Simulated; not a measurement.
# RhTb, LDA +U: a self-consistent calculation at fixed positions

Program: an electronic-structure code (development build), plane waves with its own PAW datasets. The cell is a known structure type with other elements put in, then strained and with its atoms displaced. It was generated, and needn't be a real material.

## Input

Lengths are in Å, energies in eV and positions fractional. Keys for the starting density, mixing and convergence are left out.

```yaml
crystal:
  lattice:
    - [3.427505, 0.03113, 0.0815]
    - [0.03113, 3.276675, 0.023478]
    - [0.0815, 0.023478, 3.351789]
  symmetry: { detect: false, time_reversal: true }
  atoms:
    - { symbol: Rh, position: [0.005787, 0.053602, 0.018858] }
    - { symbol: Tb, position: [0.489117, 0.488378, 0.521779] }
kpoints:
  mp_grid: { grid: [5, 6, 5], shift: [0.5, 0.5, 0.0] }
magnetization:
  spin_polarized: false
scf:
  occupations: { method: fermi_dirac }
hamiltonian:
  pseudopotentials: { kind: paw }
  xc: lda
  hubbard:
    projectors: all-electron-ortho-atomic
    sites: [{ species: Tb, l: f, u: 4.5, j: 0.89 }]
basis:
  ecutwfc: 420
```

## Result

- Free energy: -16007.8880 eV per cell, -8003.9440 eV per atom (its zero depends on the PAW datasets)
- Energy extrapolated to zero smearing: -16007.8461 eV per cell
- Valence electrons: 36
- k-points at the start of the run: 75
- Spin: not polarised

Electrons near each atom are the smooth valence density's integral over a sphere (radii in Å: Rh 1.40, Tb 1.40). The spheres may overlap, only waves up to 11 Å⁻¹ are summed, and the values aren't ionic charges.

| Atom | Electrons |
|---|---|
| Rh 1 | 16.34 |
| Tb 2 | 17.06 |

Eigenvalues of the Hubbard occupation matrices (for one spin):

- Tb 2 4f: 0.05 0.05 0.06 1.00 1.00 1.00 1.00

Long-wave Fourier components of the smooth valence density, as its integral over the cell times exp(-iG·r), in electrons:

| h k l | d, Å | Re | Im |
|---|---|---|---|
| 1 0 0 | 3.424 | -0.80 | -1.31 |
| 0 0 1 | 3.349 | -0.80 | 0.33 |
| 0 1 0 | 3.276 | -1.47 | -4.74 |
| 1 0 1 | 2.454 | 18.3 | -2.02 |
| 1 1 0 | 2.389 | 17.2 | -1.79 |
| 0 1 1 | 2.358 | 16.8 | -4.28 |
| 1 -1 0 | 2.346 | 17.2 | 2.42 |
| 1 0 -1 | 2.339 | 17.2 | 2.54 |
| 0 1 -1 | 2.326 | 17.0 | 0.11 |
| 1 1 1 | 1.986 | -1.80 | -3.12 |
| 1 -1 1 | 1.943 | -1.06 | 2.18 |
| 1 1 -1 | 1.906 | -0.95 | -3.49 |
| 1 -1 -1 | 1.901 | -1.49 | 1.54 |
| 2 0 0 | 1.712 | 10.9 | 0.44 |

This state isn't known to be the ground state.
